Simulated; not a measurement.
# Si2S2Hf2, PBE: a self-consistent calculation at fixed positions

Program: an electronic-structure code (development build), plane waves with its own PAW datasets. The cell is strained, with displaced atoms. It was generated, and needn't be a real material.

## Input

Lengths are in Å, energies in eV and positions fractional. Keys for the starting density, mixing and convergence are left out.

```yaml
crystal:
  lattice:
    - [3.450071, -0.012866, 0.009319]
    - [-0.012866, 3.455207, 0.007823]
    - [0.02118, 0.017781, 7.812155]
  atoms:
    - { symbol: Si, position: [0.997289, 0.987741, 0.990409] }
    - { symbol: Si, position: [0.500411, 0.501468, 0.987037] }
    - { symbol: S, position: [0.000706, 0.529547, 0.60587] }
    - { symbol: S, position: [0.509701, 0.004712, 0.3756] }
    - { symbol: Hf, position: [0.996591, 0.489891, 0.257225] }
    - { symbol: Hf, position: [0.470974, 0.983945, 0.745334] }
kpoints:
  mp_grid: { grid: [5, 5, 3], shift: [0.0, 0.0, 0.5] }
magnetization:
  spin_polarized: false
scf:
  occupations: { method: fermi_dirac }
  lower_state_search: "off"
hamiltonian:
  pseudopotentials: { kind: paw }
  xc: pbe
basis:
  ecutwfc: 420
```

## Result

- Free energy: -34524.3321 eV per cell, -5754.0553 eV per atom (its zero depends on the PAW datasets)
- Energy extrapolated to zero smearing: -34524.3058 eV per cell
- Valence electrons: 72
- k-points at the start of the run: 38
- Spin: not polarised

Electrons near each atom are the smooth valence density's integral over a sphere (radii in Å: Si 1.40, S 1.32, Hf 1.40). The spheres may overlap, only waves up to 11 Å⁻¹ are summed, and the values aren't ionic charges.

| Atom | Electrons |
|---|---|
| Si 1 | 4.00 |
| Si 2 | 4.00 |
| S 3 | 5.51 |
| S 4 | 5.55 |
| Hf 5 | 24.19 |
| Hf 6 | 24.31 |

Long-wave Fourier components of the smooth valence density, as the integral over the cell of the density times exp(-iG·r), in electrons:

| h k l | d, Å | Re | Im |
|---|---|---|---|
| 0 0 1 | 7.812 | -3.05 | 0.04 |
| 0 0 2 | 3.906 | -35.4 | 1.31 |
| 0 1 0 | 3.455 | 0.03 | 1.37 |
| 1 0 0 | 3.450 | 0.28 | -2.83 |
| 0 1 1 | 3.165 | -2.90 | 31.8 |
| 1 0 1 | 3.162 | 3.27 | -31.9 |
| 0 1 -1 | 3.155 | 3.86 | -32.2 |
| 1 0 -1 | 3.150 | -4.33 | 31.8 |
| 0 0 3 | 2.604 | 6.81 | 0.62 |
| 0 1 2 | 2.594 | 0.16 | 1.18 |
| 1 0 2 | 2.593 | -0.08 | 0.80 |
| 0 1 -2 | 2.582 | -1.04 | -2.01 |
| 1 0 -2 | 2.579 | 0.57 | 4.16 |
| 1 -1 0 | 2.450 | -32.1 | -0.87 |

This state isn't known to be the ground state.
